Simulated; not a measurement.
# MnBr2, PBE: a self-consistent calculation at fixed positions

Program: an electronic-structure code (development build), plane waves with its own PAW datasets. The cell matches entry 9009109 of the Crystallography Open Database, at 0.977 times its volume per atom.

## Input

Lengths are in Å, energies in eV and positions fractional. Keys for the starting density, mixing and convergence are left out.

```yaml
crystal:
  lattice:
    - [3.790538, 0.0, 0.0]
    - [-1.895269, 3.282705, 0.0]
    - [0.0, 0.0, 6.142258]
  atoms:
    - { symbol: Mn, position: [0.0, 0.0, 0.0] }
    - { symbol: Br, position: [0.33333, 0.66667, 0.25] }
    - { symbol: Br, position: [0.66667, 0.33333, 0.75] }
kpoints:
  mp_grid: { grid: [6, 6, 3], shift: [0.0, 0.0, 0.5] }
magnetization:
  spin_polarized: false
scf:
  occupations: { method: cold, width: 0.1296 }
  lower_state_search: "off"
hamiltonian:
  pseudopotentials: { kind: paw }
  xc: pbe
basis:
  ecutwfc: 420
```

## Result

- Free energy: -9464.9682 eV per cell, -3154.9894 eV per atom (its zero depends on the PAW datasets)
- Energy extrapolated to zero smearing: -9464.9608 eV per cell
- Valence electrons: 29
- k-points at the start of the run: 17
- Spin: not polarised

Electrons near each atom are the smooth valence density's integral over a sphere (radii in Å: Mn 1.40, Br 1.40). The spheres may overlap, only waves up to 11 Å⁻¹ are summed, and the values aren't ionic charges.

| Atom | Electrons |
|---|---|
| Mn 1 | 14.05 |
| Br 2 | 6.03 |
| Br 3 | 6.03 |

Long-wave Fourier components of the smooth valence density, as its integral over the cell times exp(-iG·r), in electrons:

| h k l | d, Å | Re | Im |
|---|---|---|---|
| 0 0 1 | 6.142 | 13.5 | 0.00 |
| 0 1 0 | 3.283 | 7.62 | 0.00 |
| 1 0 0 | 3.283 | 7.62 | 0.00 |
| 1 -1 0 | 3.283 | 7.62 | 0.00 |
| 0 0 2 | 3.071 | 4.62 | 0.00 |
| 0 1 1 | 2.895 | 14.7 | 0.00 |
| 0 1 -1 | 2.895 | 5.56 | 0.00 |
| 1 0 1 | 2.895 | 5.56 | 0.00 |
| 1 0 -1 | 2.895 | 14.7 | 0.00 |
| 1 -1 1 | 2.895 | 14.7 | 0.00 |
| 1 -1 -1 | 2.895 | 5.56 | 0.00 |
| 0 1 2 | 2.243 | 9.65 | 0.00 |
| 0 1 -2 | 2.243 | 9.67 | 0.00 |
| 1 0 2 | 2.243 | 9.67 | 0.00 |

This state isn't known to be the ground state.
